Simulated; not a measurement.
# Ca2H2I2, r2SCAN: a self-consistent calculation at fixed positions

Program: an electronic-structure code (development build), plane waves with its own PAW datasets. The cell is a known structure type with other elements put in, then strained and with its atoms displaced. It was generated, and needn't be a real material.

## Input

Lengths are in Å, energies in eV and positions fractional. Keys for the starting density, mixing and convergence are left out.

```yaml
crystal:
  lattice:
    - [4.165017, 0.090722, 0.070955]
    - [0.090722, 4.05207, 0.043545]
    - [0.145497, 0.089292, 8.71786]
  atoms:
    - { symbol: Ca, position: [0.005597, 0.488549, 0.142407] }
    - { symbol: Ca, position: [0.527662, 0.990129, 0.870626] }
    - { symbol: H, position: [0.983687, 0.967111, 3.2e-05] }
    - { symbol: H, position: [0.516006, 0.496807, 0.998668] }
    - { symbol: I, position: [0.006168, 0.506383, 0.678033] }
    - { symbol: I, position: [0.481211, 0.025483, 0.336512] }
kpoints:
  mp_grid: { grid: [4, 5, 2], shift: [0.5, 0.0, 0.5] }
magnetization:
  spin_polarized: false
scf:
  occupations: { method: fermi_dirac }
  lower_state_search: "off"
hamiltonian:
  pseudopotentials: { kind: paw }
  xc: r2scan
basis:
  ecutwfc: 500
```

## Result

- Free energy: -18738.8067 eV per cell, -3123.1344 eV per atom (its zero depends on the PAW datasets)
- Energy extrapolated to zero smearing: -18738.8067 eV per cell
- Valence electrons: 56
- k-points at the start of the run: 20
- Spin: not polarised

Electrons near each atom are the smooth valence density's integral over a sphere (radii in Å: Ca 1.40, H 0.66, I 1.40). The spheres may overlap, only waves up to 11 Å⁻¹ are summed, and the values aren't ionic charges.

| Atom | Electrons |
|---|---|
| Ca 1 | 8.33 |
| Ca 2 | 8.35 |
| H 3 | 0.67 |
| H 4 | 0.67 |
| I 5 | 15.14 |
| I 6 | 15.14 |

Long-wave Fourier components of the smooth valence density, as its integral over the cell times exp(-iG·r), in electrons:

| h k l | d, Å | Re | Im |
|---|---|---|---|
| 0 0 1 | 8.713 | -1.30 | 0.23 |
| 0 0 2 | 4.356 | -14.1 | 1.47 |
| 1 0 0 | 4.160 | 0.18 | -0.82 |
| 0 1 0 | 4.048 | -0.17 | -1.40 |
| 1 0 1 | 3.803 | -1.24 | 13.2 |
| 1 0 -1 | 3.707 | 2.37 | -9.45 |
| 0 1 1 | 3.700 | -3.23 | -10.1 |
| 0 1 -1 | 3.644 | 2.22 | 11.9 |
| 1 0 2 | 3.060 | -2.94 | -27.3 |
| 0 1 2 | 2.995 | 3.49 | 28.5 |
| 1 1 0 | 2.967 | -29.4 | 1.81 |
| 1 0 -2 | 2.960 | -2.04 | 28.4 |
| 0 1 -2 | 2.937 | 1.45 | -26.5 |
| 0 0 3 | 2.904 | 11.9 | -1.53 |

This state isn't known to be the ground state.
